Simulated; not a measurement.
# Ni3SSePb2, PBE +U: a self-consistent calculation at fixed positions

Program: an electronic-structure code (development build), plane waves with its own PAW datasets. The cell is a crystal's, with a point defect. It was generated, and needn't be a real material.

## Input

Lengths are in Å, energies in eV and positions fractional. Keys for the starting density, mixing and convergence are left out.

```yaml
crystal:
  lattice:
    - [2.706447, 4.808767, 0.023746]
    - [-2.740441, 4.828393, 0.015529]
    - [0.018298, -3.193161, 4.630458]
  atoms:
    - { symbol: Ni, position: [0.005375, 0.994862, 0.494113] }
    - { symbol: Ni, position: [0.500498, 0.990975, 0.488081] }
    - { symbol: Ni, position: [0.007976, 0.495517, 0.50802] }
    - { symbol: S, position: [0.290161, 0.267395, 0.833315] }
    - { symbol: Se, position: [0.716445, 0.719071, 0.155166] }
    - { symbol: Pb, position: [0.506728, 0.498064, 0.513831] }
    - { symbol: Pb, position: [0.012746, 0.992069, 0.992516] }
kpoints:
  mp_grid: { grid: [4, 4, 4], shift: [0.0, 0.5, 0.0] }
magnetization:
  spin_polarized: false
scf:
  occupations: { method: fermi_dirac }
hamiltonian:
  pseudopotentials: { kind: paw }
  xc: pbe
  hubbard:
    projectors: all-electron-ortho-atomic
    sites: [{ species: Ni, l: d, u: 4.86, j: 0.5 }]
total_charge: 1
basis:
  ecutwfc: 420
```

## Result

- Free energy: -47712.3093 eV per cell, -6816.0442 eV per atom (its zero depends on the PAW datasets)
- Energy extrapolated to zero smearing: -47712.2465 eV per cell
- Valence electrons: 103
- k-points at the start of the run: 32
- Spin: not polarised

Electrons near each atom are the smooth valence density's integral over a sphere (radii in Å: Ni 1.38, S 1.32, Se 1.40, Pb 1.40). The spheres may overlap, only waves up to 11 Å⁻¹ are summed, and the values aren't ionic charges.

| Atom | Electrons |
|---|---|
| Ni 1 | 17.83 |
| Ni 2 | 17.96 |
| Ni 3 | 17.84 |
| S 4 | 5.37 |
| Se 5 | 15.21 |
| Pb 6 | 11.92 |
| Pb 7 | 11.87 |

Eigenvalues of the Hubbard occupation matrices (for one spin):

- Ni 1 3d: 0.74 0.91 0.93 0.95 0.96
- Ni 2 3d: 0.74 0.92 0.93 0.95 0.96
- Ni 3 3d: 0.74 0.91 0.93 0.94 0.96

Long-wave Fourier components of the smooth valence density, as its integral over the cell times exp(-iG·r), in electrons:

| h k l | d, Å | Re | Im |
|---|---|---|---|
| 0 0 1 | 4.643 | -38.0 | -6.98 |
| 1 1 -1 | 4.542 | 12.6 | -9.55 |
| 0 1 0 | 4.503 | 12.7 | 10.2 |
| 1 0 0 | 4.486 | 11.9 | 7.25 |
| 1 1 0 | 3.978 | -11.4 | -4.71 |
| 0 1 -1 | 3.925 | -11.4 | 5.90 |
| 1 0 -1 | 3.899 | -11.7 | 2.82 |
| 1 0 1 | 2.813 | 9.44 | 7.01 |
| 0 1 1 | 2.812 | 9.87 | 3.19 |
| 1 1 -2 | 2.812 | 9.68 | -6.50 |
| 1 2 -1 | 2.776 | 13.0 | 0.23 |
| 2 1 -1 | 2.758 | 12.8 | 0.02 |
| 1 -1 0 | 2.723 | 12.6 | -0.43 |
| 1 1 1 | 2.421 | 2.85 | 4.99 |

This state isn't known to be the ground state.
